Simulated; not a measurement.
# GeAg2S4Cs, B3LYP5: a self-consistent calculation at fixed positions

Program: an electronic-structure code (development build), plane waves with its own PAW datasets. The cell is a known structure type with other elements put in, then strained and with its atoms displaced. It was generated, and needn't be a real material.

## Input

Lengths are in Å, energies in eV and positions fractional. Keys for the starting density, mixing and convergence are left out.

```yaml
crystal:
  lattice:
    - [-3.434958, 3.42626, 4.03624]
    - [3.39765, -3.413893, 3.993932]
    - [3.463234, 3.442169, -4.025707]
  atoms:
    - { symbol: Ge, position: [0.502063, 0.502953, 0.998765] }
    - { symbol: Ag, position: [0.779336, 0.276137, 0.542267] }
    - { symbol: Ag, position: [0.253247, 0.735679, 0.493004] }
    - { symbol: S, position: [0.506504, 0.514761, 0.367804] }
    - { symbol: S, position: [0.474332, 0.852194, 0.002051] }
    - { symbol: S, position: [0.127153, 0.161909, 0.608249] }
    - { symbol: S, position: [0.830133, 0.442559, 0.980908] }
    - { symbol: Cs, position: [0.990282, 0.007123, 0.986961] }
kpoints:
  mp_grid: { grid: [2, 2, 3], shift: [0, 0, 0] }
magnetization:
  spin_polarized: false
scf:
  occupations: { method: fermi_dirac }
hamiltonian:
  pseudopotentials: { kind: paw }
  xc: b3lyp5
basis:
  ecutwfc: 420
```

## Result

The hybrid ran on the mesh above. Its free energy and density were then corrected to a 4×4×4 mesh, by adding the change that a BLYP run showed between the two meshes.

- Free energy: -28802.4095 eV per cell, -3600.3012 eV per atom (its zero depends on the PAW datasets)
- Valence electrons: 85
- k-points at the start of the run: 8
- Spin: not polarised

Electrons near each atom are the smooth valence density's integral over a sphere (radii in Å: Ge 1.40, Ag 1.40, S 1.32, Cs 1.40). The spheres may overlap, only waves up to 11 Å⁻¹ are summed, and the values aren't ionic charges.

| Atom | Electrons |
|---|---|
| Ge 1 | 13.23 |
| Ag 2 | 18.08 |
| Ag 3 | 17.93 |
| S 4 | 5.37 |
| S 5 | 5.35 |
| S 6 | 5.37 |
| S 7 | 5.43 |
| Cs 8 | 6.77 |

Long-wave Fourier components of the smooth valence density, as its integral over the cell times exp(-iG·r), in electrons:

| h k l | d, Å | Re | Im |
|---|---|---|---|
| 1 0 -1 | 5.240 | -6.94 | 0.10 |
| 1 0 0 | 5.228 | -6.94 | 0.40 |
| 0 1 -1 | 5.211 | -10.1 | -0.03 |
| 0 1 0 | 5.192 | -13.7 | -1.28 |
| 0 0 1 | 4.874 | -11.5 | 4.05 |
| 1 -1 0 | 4.834 | -12.2 | 4.18 |
| 1 1 -1 | 4.015 | -20.5 | -0.36 |
| 1 -1 1 | 3.434 | 31.5 | -5.13 |
| 1 -1 -1 | 3.430 | 31.6 | 1.44 |
| 1 1 -2 | 3.106 | 38.2 | -7.94 |
| 2 0 -1 | 3.102 | 36.7 | 5.32 |
| 1 1 0 | 3.092 | 38.3 | -12.1 |
| 0 2 -1 | 3.075 | 37.7 | 9.22 |
| 1 0 -2 | 2.882 | -10.5 | 4.56 |

This state isn't known to be the ground state.
